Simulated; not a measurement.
# Os2LuSi2, r2SCAN0: a self-consistent calculation at fixed positions

Program: an electronic-structure code (development build), plane waves with its own PAW datasets. The cell is strained, with displaced atoms. It was generated, and needn't be a real material.

## Input

Lengths are in Å, energies in eV and positions fractional. Keys for the starting density, mixing and convergence are left out.

```yaml
crystal:
  lattice:
    - [0.000517, 4.096875, -0.000502]
    - [4.091938, 0.000517, -0.002622]
    - [2.049274, 2.049279, -4.754047]
  atoms:
    - { symbol: Os, position: [0.740994, 0.256821, 0.513654], spin: 2.0 }
    - { symbol: Os, position: [0.25974, 0.758612, 0.49706], spin: 2.0 }
    - { symbol: Lu, position: [0.012257, 0.998878, 0.994972] }
    - { symbol: Si, position: [0.381195, 0.38668, 0.245634] }
    - { symbol: Si, position: [0.634461, 0.63316, 0.755586] }
kpoints:
  mp_grid: { grid: [3, 3, 2], shift: [0, 0, 0] }
magnetization:
  spin_polarized: true
scf:
  occupations: { method: fermi_dirac }
hamiltonian:
  pseudopotentials: { kind: paw }
  xc: r2scan0
basis:
  ecutwfc: 500
```

## Result

The hybrid ran on the mesh above. Its free energy and density were then corrected to a 5×5×4 mesh, by adding the change that an r2SCAN run showed between the two meshes.

- Free energy: -38808.0728 eV per cell, -7761.6146 eV per atom (its zero depends on the PAW datasets)
- Valence electrons: 65
- k-points at the start of the run: 10
- Spin: collinear
- Total spin moment of the cell: about 0.1 μB

Electrons near each atom are the smooth valence density's integral over a sphere (radii in Å: Os 1.40, Lu 1.40, Si 1.40). The spheres may overlap, only waves up to 11 Å⁻¹ are summed, and the values aren't ionic charges. The spin moments are the program's own, from other spheres that don't overlap.

| Atom | Electrons | Spin moment, μB |
|---|---|---|
| Os 1 | 15.28 | 0.01 |
| Os 2 | 15.28 | 0.01 |
| Lu 3 | 22.82 | 0.01 |
| Si 4 | 4.23 | 0.01 |
| Si 5 | 4.33 | 0.01 |

Long-wave Fourier components of the smooth valence density, as its integral over the cell times exp(-iG·r), in electrons:

| h k l | d, Å | Re | Im |
|---|---|---|---|
| 0 0 1 | 4.753 | -4.26 | 1.53 |
| 1 0 1 | 3.763 | 16.7 | -0.74 |
| 1 0 0 | 3.762 | 15.4 | -1.36 |
| 0 1 1 | 3.760 | 17.7 | 0.84 |
| 0 1 0 | 3.757 | 16.8 | 0.30 |
| 1 1 1 | 2.896 | 1.19 | 0.61 |
| 1 -1 0 | 2.895 | 1.15 | -2.22 |
| 0 1 2 | 2.507 | 14.5 | 1.18 |
| 1 0 2 | 2.507 | 16.6 | -0.30 |
| 1 0 -1 | 2.506 | 17.6 | -1.64 |
| 0 1 -1 | 2.504 | 15.1 | -0.40 |
| 1 1 2 | 2.474 | 29.4 | -1.80 |
| 1 -1 -1 | 2.473 | 29.3 | -0.59 |
| 1 1 0 | 2.472 | 29.4 | -1.77 |

This state isn't known to be the ground state.
